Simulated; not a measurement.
# Sn2As4Zn2, PBE: a self-consistent calculation at fixed positions

Program: an electronic-structure code (development build), plane waves with its own PAW datasets. The cell is strained, with displaced atoms. It was generated, and needn't be a real material.

## Input

Lengths are in Å, energies in eV and positions fractional. Keys for the starting density, mixing and convergence are left out.

```yaml
crystal:
  lattice:
    - [0.077193, 5.663653, 0.060028]
    - [5.927767, 0.077193, 0.054097]
    - [2.948383, 2.810395, -5.545455]
  atoms:
    - { symbol: Sn, position: [0.499656, 0.471362, 0.010301] }
    - { symbol: Sn, position: [0.272784, 0.788015, 0.433228] }
    - { symbol: As, position: [0.414799, 0.350886, 0.744867] }
    - { symbol: As, position: [0.61734, 0.166641, 0.232854] }
    - { symbol: As, position: [0.913756, 0.863134, 0.782615] }
    - { symbol: As, position: [0.075781, 0.624477, 0.248273] }
    - { symbol: Zn, position: [0.020799, 0.027678, 0.949288] }
    - { symbol: Zn, position: [0.699747, 0.254388, 0.516582] }
kpoints:
  mp_grid: { grid: [4, 4, 3], shift: [0.0, 0.5, 0.5] }
magnetization:
  spin_polarized: false
scf:
  occupations: { method: fermi_dirac }
  lower_state_search: "off"
hamiltonian:
  pseudopotentials: { kind: paw }
  xc: pbe
basis:
  ecutwfc: 420
```

## Result

- Free energy: -38107.3624 eV per cell, -4763.4203 eV per atom (its zero depends on the PAW datasets)
- Energy extrapolated to zero smearing: -38107.3577 eV per cell
- Valence electrons: 112
- k-points at the start of the run: 24
- Spin: not polarised

Electrons near each atom are the smooth valence density's integral over a sphere (radii in Å: Sn 1.40, As 1.40, Zn 1.40). The spheres may overlap, only waves up to 11 Å⁻¹ are summed, and the values aren't ionic charges.

| Atom | Electrons |
|---|---|
| Sn 1 | 12.73 |
| Sn 2 | 12.35 |
| As 3 | 14.56 |
| As 4 | 14.65 |
| As 5 | 14.34 |
| As 6 | 14.20 |
| Zn 7 | 11.70 |
| Zn 8 | 11.74 |

Long-wave Fourier components of the smooth valence density, as its integral over the cell times exp(-iG·r), in electrons:

| h k l | d, Å | Re | Im |
|---|---|---|---|
| 0 0 1 | 5.601 | 4.31 | -1.15 |
| 0 1 0 | 5.278 | -0.38 | -6.00 |
| 0 1 1 | 5.199 | 3.87 | 4.05 |
| 1 0 0 | 5.096 | -3.82 | 0.23 |
| 1 0 1 | 5.011 | 2.63 | 3.40 |
| 1 1 1 | 4.148 | 0.27 | 6.85 |
| 1 -1 0 | 4.040 | 0.02 | -21.0 |
| 1 1 0 | 3.379 | 36.1 | 40.7 |
| 1 1 2 | 3.289 | 31.1 | -32.7 |
| 1 -1 -1 | 3.281 | 32.9 | -43.3 |
| 1 -1 1 | 3.273 | 34.3 | 46.4 |
| 0 1 -1 | 3.186 | -3.39 | -5.92 |
| 1 0 -1 | 3.147 | 6.52 | -1.33 |
| 0 1 2 | 3.133 | -10.7 | 6.75 |

This state isn't known to be the ground state.
